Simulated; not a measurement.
# FeBr2O2H4, a composed functional: a self-consistent calculation at fixed positions

Program: an electronic-structure code (development build), plane waves with its own PAW datasets. The cell is a known structure type with other elements put in, then strained and with its atoms displaced. It was generated, and needn't be a real material.

## Input

Lengths are in Å, energies in eV and positions fractional. Keys for the starting density, mixing and convergence are left out.

```yaml
crystal:
  lattice:
    - [3.815421, 4.491976, 0.023479]
    - [3.870815, -4.539639, -0.01076]
    - [0.534559, -0.017773, -3.775695]
  atoms:
    - { symbol: Fe, position: [0.001087, 0.016965, 0.002381], spin: 4.0 }
    - { symbol: Br, position: [0.251296, 0.214097, 0.457387] }
    - { symbol: Br, position: [0.771976, 0.761297, 0.557578] }
    - { symbol: O, position: [0.252647, 0.741754, 0.995021] }
    - { symbol: O, position: [0.777819, 0.227844, 0.007388] }
    - { symbol: H, position: [0.408036, 0.789677, 0.930607] }
    - { symbol: H, position: [0.220378, 0.568012, 0.095301] }
    - { symbol: H, position: [0.599007, 0.229359, 0.124836] }
    - { symbol: H, position: [0.78555, 0.443009, 0.880442] }
kpoints:
  mp_grid: { grid: [3, 3, 5], shift: [0.5, 0.0, 0.0] }
magnetization:
  spin_polarized: true
scf:
  occupations: { method: fermi_dirac, width: 0.0224 }
hamiltonian:
  pseudopotentials: { kind: paw }
  xc:
    exchange: { pbe: { weight: 1.0, kappa: 1.256, mu: 0.1936 } }
    correlation: lda
basis:
  ecutwfc: 420
```

## Result

- Free energy: -11341.9074 eV per cell, -1260.2119 eV per atom (its zero depends on the PAW datasets)
- Energy extrapolated to zero smearing: -11341.9074 eV per cell
- Valence electrons: 46
- k-points at the start of the run: 23
- Spin: collinear
- Total spin moment of the cell: about 4.0 μB

Electrons near each atom are the smooth valence density's integral over a sphere (radii in Å: Fe 1.40, Br 1.40, O 0.95, H 0.66). The spheres may overlap, only waves up to 11 Å⁻¹ are summed, and the values aren't ionic charges. The spin moments are the program's own, from other spheres that don't overlap.

| Atom | Electrons | Spin moment, μB |
|---|---|---|
| Fe 1 | 15.20 | 3.18 |
| Br 2 | 6.18 | 0.08 |
| Br 3 | 6.14 | 0.06 |
| O 4 | 5.98 | 0.01 |
| O 5 | 5.72 | 0.04 |
| H 6 | 1.19 | 0.00 |
| H 7 | 0.85 | 0.00 |
| H 8 | 0.75 | 0.01 |
| H 9 | 0.53 | 0.01 |

Long-wave Fourier components of the smooth valence density, as the integral over the cell of the density times exp(-iG·r), in electrons:

| h k l | d, Å | Re | Im |
|---|---|---|---|
| 0 1 0 | 5.852 | 15.2 | -1.26 |
| 1 0 0 | 5.788 | 14.9 | -0.26 |
| 1 -1 0 | 4.515 | 10.5 | 1.86 |
| 1 1 0 | 3.806 | 15.5 | -1.53 |
| 0 0 1 | 3.776 | 16.7 | 0.03 |
| 0 1 1 | 3.348 | 7.82 | -1.43 |
| 1 0 1 | 3.319 | 9.57 | -0.04 |
| 1 0 -1 | 3.027 | 13.0 | -0.22 |
| 0 1 -1 | 3.023 | 12.8 | -0.59 |
| 0 2 0 | 2.926 | -3.30 | -4.83 |
| 1 -1 -1 | 2.908 | -3.60 | 3.43 |
| 2 0 0 | 2.894 | -3.36 | 2.31 |
| 1 1 1 | 2.888 | 25.7 | -1.87 |
| 1 -1 1 | 2.886 | -3.39 | 3.80 |

This state isn't known to be the ground state.
